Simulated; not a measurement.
# Sn2Lu2Au2, PBE: a self-consistent calculation at fixed positions

Program: an electronic-structure code (development build), plane waves with its own PAW datasets. The cell is a known structure type with other elements put in, then strained and with its atoms displaced. It was generated, and needn't be a real material.

## Input

Lengths are in Å, energies in eV and positions fractional. Keys for the starting density, mixing and convergence are left out.

```yaml
crystal:
  lattice:
    - [4.651548, -0.043499, 0.079846]
    - [-2.363445, 4.032337, -0.070812]
    - [0.124585, -0.055652, 7.186282]
  atoms:
    - { symbol: Sn, position: [0.348075, 0.667872, 0.280791] }
    - { symbol: Sn, position: [0.653044, 0.317321, 0.78123] }
    - { symbol: Lu, position: [0.015797, 0.018543, 0.012743] }
    - { symbol: Lu, position: [0.983905, 0.993376, 0.499132] }
    - { symbol: Au, position: [0.344471, 0.666739, 0.690518] }
    - { symbol: Au, position: [0.662058, 0.337406, 0.189454] }
kpoints:
  mp_grid: { grid: [5, 5, 3], shift: [0.0, 0.5, 0.0] }
magnetization:
  spin_polarized: false
scf:
  occupations: { method: fermi_dirac }
  lower_state_search: "off"
hamiltonian:
  pseudopotentials: { kind: paw }
  xc: pbe
basis:
  ecutwfc: 420
```

## Result

- Free energy: -67816.0058 eV per cell, -11302.6676 eV per atom (its zero depends on the PAW datasets)
- Energy extrapolated to zero smearing: -67815.9863 eV per cell
- Valence electrons: 116
- k-points at the start of the run: 38
- Spin: not polarised

Electrons near each atom are the smooth valence density's integral over a sphere (radii in Å: Sn 1.40, Lu 1.40, Au 1.40). The spheres may overlap, only waves up to 11 Å⁻¹ are summed, and the values aren't ionic charges.

| Atom | Electrons |
|---|---|
| Sn 1 | 12.45 |
| Sn 2 | 12.41 |
| Lu 3 | 22.86 |
| Lu 4 | 22.85 |
| Au 5 | 17.98 |
| Au 6 | 18.00 |

Long-wave Fourier components of the smooth valence density, as the integral over the cell of the density times exp(-iG·r), in electrons:

| h k l | d, Å | Re | Im |
|---|---|---|---|
| 0 0 1 | 7.183 | 0.07 | -1.92 |
| 1 -1 0 | 4.054 | 17.3 | 2.11 |
| 0 1 0 | 4.010 | 15.6 | -1.71 |
| 1 0 0 | 3.990 | 12.1 | 0.39 |
| 0 0 2 | 3.591 | 0.46 | -14.1 |
| 1 -1 1 | 3.589 | -6.41 | -15.2 |
| 0 1 -1 | 3.524 | 5.01 | -14.0 |
| 1 0 1 | 3.521 | 5.79 | 5.42 |
| 0 1 1 | 3.479 | -5.33 | -15.0 |
| 1 -1 -1 | 3.475 | 5.68 | -10.4 |
| 1 0 -1 | 3.456 | -5.59 | 9.27 |
| 1 -1 2 | 2.740 | 45.5 | 2.16 |
| 1 0 2 | 2.699 | 47.8 | 2.12 |
| 0 1 -2 | 2.695 | 45.9 | -3.52 |

This state isn't known to be the ground state.
